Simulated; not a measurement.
# Au4Lu3, PBE with spin-orbit coupling: a self-consistent calculation at fixed positions

Program: an electronic-structure code (development build), plane waves with its own PAW datasets. The cell is a crystal's, with a point defect. It was generated, and needn't be a real material.

## Input

Lengths are in Å, energies in eV and positions fractional. Keys for the starting density, mixing and convergence are left out.

```yaml
crystal:
  lattice:
    - [7.292852, 3.691655, -0.092548]
    - [0.130896, 7.121519, -0.007976]
    - [-0.04428, -0.003988, 3.667586]
  atoms:
    - { symbol: Au, position: [0.007562, 0.003765, 0.00484] }
    - { symbol: Au, position: [0.98221, 0.510248, 0.862771] }
    - { symbol: Au, position: [0.488075, 0.247794, 0.912461] }
    - { symbol: Au, position: [0.520365, 0.717279, 0.05055] }
    - { symbol: Lu, position: [0.251385, 0.064783, 0.515619] }
    - { symbol: Lu, position: [0.232202, 0.594615, 0.536427] }
    - { symbol: Lu, position: [0.748497, 0.879965, 0.496237] }
kpoints:
  mp_grid: { grid: [3, 3, 5], shift: [0.5, 0.0, 0.5] }
magnetization:
  noncollinear: true
  spin_orbit: true
scf:
  occupations: { method: fermi_dirac, width: 0.0811 }
hamiltonian:
  pseudopotentials: { kind: paw_fr }
  xc: pbe
basis:
  ecutwfc: 420
```

## Result

- Free energy: -96999.0965 eV per cell, -13857.0138 eV per atom (its zero depends on the PAW datasets)
- Energy extrapolated to zero smearing: -96999.0311 eV per cell
- Valence electrons: 151
- k-points at the start of the run: 23
- Spin: spinor wavefunctions, with every site's spin moment under 0.01 μB

Electrons near each atom are the smooth valence density's integral over a sphere (radii in Å: Au 1.40, Lu 1.40). The spheres may overlap, only waves up to 11 Å⁻¹ are summed, and the values aren't ionic charges.

| Atom | Electrons |
|---|---|
| Au 1 | 17.79 |
| Au 2 | 17.82 |
| Au 3 | 17.79 |
| Au 4 | 17.71 |
| Lu 5 | 22.76 |
| Lu 6 | 22.82 |
| Lu 7 | 22.76 |

Long-wave Fourier components of the smooth valence density, as its integral over the cell times exp(-iG·r), in electrons:

| h k l | d, Å | Re | Im |
|---|---|---|---|
| 1 0 0 | 7.222 | 2.21 | -20.8 |
| 1 1 0 | 6.479 | -14.4 | 13.6 |
| 0 1 0 | 6.295 | 15.1 | 19.4 |
| 2 1 0 | 4.057 | -10.5 | -16.6 |
| 1 -1 0 | 3.922 | 13.7 | 7.51 |
| 0 0 1 | 3.667 | -9.32 | 18.6 |
| 2 0 0 | 3.611 | -3.05 | -3.92 |
| 1 2 0 | 3.559 | 3.90 | -17.2 |
| 1 0 -1 | 3.302 | -9.73 | 11.3 |
| 2 2 0 | 3.240 | -22.8 | 5.08 |
| 1 0 1 | 3.238 | 2.65 | 24.9 |
| 1 1 -1 | 3.208 | 27.3 | -5.14 |
| 0 1 1 | 3.181 | -4.20 | -24.4 |
| 1 1 1 | 3.175 | 3.93 | -23.5 |

This state isn't known to be the ground state.
